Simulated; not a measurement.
# VO3La, PBE +U: a self-consistent calculation at fixed positions

Program: an electronic-structure code (development build), plane waves with its own PAW datasets. The cell is a known structure type with other elements put in, at an estimated volume. It was generated, and needn't be a real material.

## Input

Lengths are in Å, energies in eV and positions fractional. Keys for the starting density, mixing and convergence are left out.

```yaml
crystal:
  lattice:
    - [3.95225324, 0.0, 0.0]
    - [0.0, 3.95225324, 0.0]
    - [0.0, 0.0, 3.95225324]
  atoms:
    - { symbol: V, position: [0.0, 0.0, 0.0], spin: 2.0 }
    - { symbol: O, position: [0.5, 0.0, 0.0] }
    - { symbol: O, position: [0.0, 0.5, 0.0] }
    - { symbol: O, position: [0.0, 0.0, 0.5] }
    - { symbol: La, position: [0.5, 0.5, 0.5] }
kpoints:
  mp_grid: { grid: [5, 5, 5], shift: [0.5, 0.5, 0.5] }
magnetization:
  spin_polarized: true
scf:
  occupations: { method: fermi_dirac, width: 0.0155 }
hamiltonian:
  pseudopotentials: { kind: paw }
  xc: pbe
  hubbard:
    projectors: all-electron-ortho-atomic
    sites: [{ species: V, l: d, u_eff: 2.03 }]
basis:
  ecutwfc: 420
```

## Result

- Free energy: -10870.0209 eV per cell, -2174.0042 eV per atom (its zero depends on the PAW datasets)
- Energy extrapolated to zero smearing: -10870.0205 eV per cell
- Valence electrons: 42
- k-points at the start of the run: 63 (the crystal's symmetry wasn't imposed)
- Spin: collinear
- Total spin moment of the cell: about 2.0 μB

Electrons near each atom are the smooth valence density's integral over a sphere (radii in Å: V 1.40, O 0.95, La 1.40). The spheres may overlap, only waves up to 11 Å⁻¹ are summed, and the values aren't ionic charges. The spin moments are the program's own, from other spheres that don't overlap.

| Atom | Electrons | Spin moment, μB |
|---|---|---|
| V 1 | 13.12 | 1.45 |
| O 2 | 5.72 | 0.00 |
| O 3 | 5.72 | 0.00 |
| O 4 | 5.72 | 0.00 |
| La 5 | 8.07 | 0.05 |

Eigenvalues of the Hubbard occupation matrices (spin up; spin down):

- V 1 3d: 0.22 0.26 0.26 0.94 0.94; 0.09 0.09 0.11 0.23 0.23

Long-wave Fourier components of the smooth valence density, as the integral over the cell of the density times exp(-iG·r), in electrons:

| h k l | d, Å | Re | Im |
|---|---|---|---|
| 0 0 1 | 3.952 | 9.07 | 0.00 |
| 0 1 0 | 3.952 | 9.07 | 0.00 |
| 1 0 0 | 3.952 | 9.07 | 0.00 |
| 0 1 1 | 2.795 | 7.02 | 0.00 |
| 0 1 -1 | 2.795 | 7.11 | 0.00 |
| 1 0 1 | 2.795 | 7.02 | 0.00 |
| 1 0 -1 | 2.795 | 7.11 | 0.00 |
| 1 1 0 | 2.795 | 7.11 | 0.00 |
| 1 -1 0 | 2.795 | 7.02 | 0.00 |
| 1 1 1 | 2.282 | -6.39 | 0.00 |
| 1 1 -1 | 2.282 | -6.32 | 0.00 |
| 1 -1 1 | 2.282 | -6.39 | 0.00 |
| 1 -1 -1 | 2.282 | -6.39 | 0.00 |
| 0 0 2 | 1.976 | 15.9 | 0.00 |

This state isn't known to be the ground state.
